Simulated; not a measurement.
# Cs2Y2Cd2Se6, r2SCAN: a self-consistent calculation at fixed positions

Program: an electronic-structure code (development build), plane waves with its own PAW datasets. The cell is strained, with displaced atoms. It was generated, and needn't be a real material.

## Input

Lengths are in Å, energies in eV and positions fractional. Keys for the starting density, mixing and convergence are left out.

```yaml
crystal:
  lattice:
    - [4.480191, 0.050321, 0.091299]
    - [2.146193, -8.060114, 0.16488]
    - [-0.238315, 0.166781, -11.30238]
  atoms:
    - { symbol: Cs, position: [0.735951, 0.509317, 0.754956] }
    - { symbol: Cs, position: [0.256518, 0.498157, 0.247031] }
    - { symbol: "Y", position: [0.016123, 0.995461, 0.990378] }
    - { symbol: "Y", position: [0.993602, 0.99705, 0.494593] }
    - { symbol: Cd, position: [0.482983, 0.065749, 0.74657] }
    - { symbol: Cd, position: [0.532277, 0.91841, 0.245996] }
    - { symbol: Se, position: [0.397515, 0.237708, 0.953475] }
    - { symbol: Se, position: [0.631526, 0.76469, 0.456478] }
    - { symbol: Se, position: [0.620255, 0.754147, 0.041437] }
    - { symbol: Se, position: [0.371033, 0.248542, 0.544211] }
    - { symbol: Se, position: [0.073362, 0.870289, 0.74083] }
    - { symbol: Se, position: [0.923035, 0.121735, 0.248925] }
kpoints:
  mp_grid: { grid: [4, 3, 2], shift: [0.0, 0.0, 0.0] }
magnetization:
  spin_polarized: false
scf:
  occupations: { method: gaussian, width: 0.0373 }
  lower_state_search: "off"
hamiltonian:
  pseudopotentials: { kind: paw }
  xc: r2scan
basis:
  ecutwfc: 500
```

## Result

- Free energy: -68515.1787 eV per cell, -5709.5982 eV per atom (its zero depends on the PAW datasets)
- Energy extrapolated to zero smearing: -68515.1787 eV per cell
- Valence electrons: 176
- k-points at the start of the run: 14
- Spin: not polarised

Electrons near each atom are the smooth valence density's integral over a sphere (radii in Å: Cs 1.40, Y 1.40, Cd 1.40, Se 1.40). The spheres may overlap, only waves up to 11 Å⁻¹ are summed, and the values aren't ionic charges.

| Atom | Electrons |
|---|---|
| Cs 1 | 6.68 |
| Cs 2 | 6.68 |
| Y 3 | 8.62 |
| Y 4 | 8.65 |
| Cd 5 | 18.68 |
| Cd 6 | 18.70 |
| Se 7 | 15.02 |
| Se 8 | 15.05 |
| Se 9 | 15.04 |
| Se 10 | 14.99 |
| Se 11 | 15.09 |
| Se 12 | 15.06 |

Long-wave Fourier components of the smooth valence density, as its integral over the cell times exp(-iG·r), in electrons:

| h k l | d, Å | Re | Im |
|---|---|---|---|
| 0 0 1 | 11.291 | -0.36 | 0.79 |
| 0 1 0 | 8.081 | 61.9 | 2.92 |
| 0 1 -1 | 6.667 | -11.7 | -0.35 |
| 0 1 1 | 6.479 | 10.0 | 0.41 |
| 0 0 2 | 5.646 | -10.5 | -1.07 |
| 0 1 -2 | 4.695 | -21.6 | -1.00 |
| 0 1 2 | 4.564 | -19.5 | -1.58 |
| 1 0 0 | 4.340 | -33.2 | 2.64 |
| 1 1 0 | 4.288 | -29.4 | 2.30 |
| 1 0 -1 | 4.096 | -19.5 | 1.36 |
| 1 1 -1 | 4.074 | 19.1 | -1.89 |
| 0 2 0 | 4.040 | -9.44 | 2.87 |
| 1 0 1 | 4.008 | 14.1 | -0.24 |
| 1 1 1 | 3.946 | -16.4 | -2.02 |

This state isn't known to be the ground state.
